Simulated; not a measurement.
# Eu2Si4Ir4, r2SCAN: a self-consistent calculation at fixed positions

Program: an electronic-structure code (development build), plane waves with its own PAW datasets. The cell is disordered. It was generated, and needn't be a real material.

## Input

Lengths are in Å, energies in eV and positions fractional. Keys for the starting density, mixing and convergence are left out.

```yaml
crystal:
  lattice:
    - [6.34387, 0.664719, 0.655024]
    - [0.316801, 4.263143, 0.017058]
    - [0.582041, 0.949293, 6.605111]
  atoms:
    - { symbol: Eu, position: [0.925666, 0.125902, 0.813682] }
    - { symbol: Eu, position: [0.455514, 0.998536, 0.758477] }
    - { symbol: Si, position: [0.531351, 0.420122, 0.997096] }
    - { symbol: Si, position: [0.186031, 0.547, 0.856592] }
    - { symbol: Si, position: [0.255608, 0.762683, 0.138798] }
    - { symbol: Si, position: [0.323862, 0.995092, 0.393386] }
    - { symbol: Ir, position: [0.165578, 0.515951, 0.485238] }
    - { symbol: Ir, position: [0.982473, 0.420741, 0.192659] }
    - { symbol: Ir, position: [0.680992, 0.499199, 0.507299] }
    - { symbol: Ir, position: [0.637417, 0.825522, 0.151533] }
kpoints:
  mp_grid: { grid: [3, 4, 3], shift: [0.0, 0.0, 0.0] }
magnetization:
  spin_polarized: false
scf:
  occupations: { method: gaussian, width: 0.0353 }
hamiltonian:
  pseudopotentials: { kind: paw }
  xc: r2scan
basis:
  ecutwfc: 500
```

## Result

- Free energy: -67896.6201 eV per cell, -6789.6620 eV per atom (its zero depends on the PAW datasets)
- Energy extrapolated to zero smearing: -67896.6161 eV per cell
- Valence electrons: 118
- k-points at the start of the run: 19
- Spin: not polarised

Electrons near each atom are the smooth valence density's integral over a sphere (radii in Å: Eu 1.40, Si 1.40, Ir 1.40). The spheres may overlap, only waves up to 11 Å⁻¹ are summed, and the values aren't ionic charges.

| Atom | Electrons |
|---|---|
| Eu 1 | 14.95 |
| Eu 2 | 15.13 |
| Si 3 | 3.80 |
| Si 4 | 3.92 |
| Si 5 | 4.17 |
| Si 6 | 3.90 |
| Ir 7 | 16.23 |
| Ir 8 | 16.15 |
| Ir 9 | 15.91 |
| Ir 10 | 16.25 |

Long-wave Fourier components of the smooth valence density, as its integral over the cell times exp(-iG·r), in electrons:

| h k l | d, Å | Re | Im |
|---|---|---|---|
| 0 0 1 | 6.513 | -4.98 | -0.63 |
| 1 0 0 | 6.208 | 2.19 | 8.37 |
| 1 0 1 | 4.960 | 6.40 | 0.39 |
| 0 1 0 | 4.177 | -11.6 | -0.35 |
| 1 0 -1 | 4.138 | -3.38 | 13.2 |
| 1 1 0 | 3.737 | -19.0 | -15.9 |
| 0 1 1 | 3.726 | 34.9 | 22.5 |
| 1 1 1 | 3.594 | -6.22 | 14.0 |
| 0 1 -1 | 3.338 | 10.9 | -20.2 |
| 0 0 2 | 3.257 | -6.40 | -6.38 |
| 1 -1 0 | 3.245 | -16.3 | 18.8 |
| 1 0 2 | 3.124 | 6.03 | 3.49 |
| 2 0 0 | 3.104 | 9.41 | -11.9 |
| 2 0 1 | 3.021 | -0.43 | 19.4 |

This state isn't known to be the ground state.
